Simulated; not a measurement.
# Ge6Ta3, PBE0: a self-consistent calculation at fixed positions

Program: an electronic-structure code (development build), plane waves with its own PAW datasets. The cell matches entry 1528656 of the Crystallography Open Database, at 0.979 times its volume per atom.

## Input

Lengths are in Å, energies in eV and positions fractional. Keys for the starting density, mixing and convergence are left out.

```yaml
crystal:
  lattice:
    - [2.45124, 4.245668, 0.0]
    - [-2.45124, 4.245668, 0.0]
    - [0.0, 0.0, 6.681589]
  atoms:
    - { symbol: Ge, position: [0.164, 0.164, 0.5] }
    - { symbol: Ge, position: [0.836, 0.328, 0.83333] }
    - { symbol: Ge, position: [0.672, 0.164, 0.16667] }
    - { symbol: Ge, position: [0.836, 0.836, 0.5] }
    - { symbol: Ge, position: [0.164, 0.672, 0.83333] }
    - { symbol: Ge, position: [0.328, 0.836, 0.16667] }
    - { symbol: Ta, position: [0.5, 0.5, 0.5] }
    - { symbol: Ta, position: [0.5, 0.0, 0.83333] }
    - { symbol: Ta, position: [0.0, 0.5, 0.16667] }
kpoints:
  mp_grid: { grid: [3, 3, 2], shift: [0, 0, 0] }
magnetization:
  spin_polarized: false
scf:
  occupations: { method: cold, width: 0.0518 }
hamiltonian:
  pseudopotentials: { kind: paw }
  xc: pbe0
basis:
  ecutwfc: 420
```

## Result

The hybrid ran on the mesh above. Its free energy and density were then corrected to a 4×4×3 mesh, by adding the change that a PBE run showed between the two meshes.

- Free energy: -55568.4956 eV per cell, -6174.2773 eV per atom (its zero depends on the PAW datasets)
- Valence electrons: 123
- k-points at the start of the run: 6
- Spin: not polarised

Electrons near each atom are the smooth valence density's integral over a sphere (radii in Å: Ge 1.40, Ta 1.40). The spheres may overlap, only waves up to 11 Å⁻¹ are summed, and the values aren't ionic charges.

| Atom | Electrons |
|---|---|
| Ge 1 | 13.28 |
| Ge 2 | 13.28 |
| Ge 3 | 13.28 |
| Ge 4 | 13.28 |
| Ge 5 | 13.28 |
| Ge 6 | 13.28 |
| Ta 7 | 11.36 |
| Ta 8 | 11.36 |
| Ta 9 | 11.36 |

Long-wave Fourier components of the smooth valence density, as its integral over the cell times exp(-iG·r), in electrons:

| h k l | d, Å | Re | Im |
|---|---|---|---|
| 1 1 0 | 4.246 | 3.68 | 0.00 |
| 0 1 0 | 4.246 | 3.68 | 0.00 |
| 1 0 0 | 4.246 | 3.68 | 0.00 |
| 0 1 1 | 3.583 | -2.53 | -4.39 |
| 0 1 -1 | 3.583 | -2.53 | 4.39 |
| 1 0 1 | 3.583 | -2.53 | 4.39 |
| 1 0 -1 | 3.583 | -2.53 | -4.39 |
| 1 1 1 | 3.583 | 5.07 | 0.00 |
| 1 1 -1 | 3.583 | 5.07 | 0.00 |
| 0 1 2 | 2.626 | 3.33 | -5.76 |
| 0 1 -2 | 2.626 | 3.33 | 5.76 |
| 1 0 2 | 2.626 | 3.33 | 5.76 |
| 1 0 -2 | 2.626 | 3.33 | -5.76 |
| 1 1 2 | 2.626 | -6.65 | 0.00 |

This state isn't known to be the ground state.
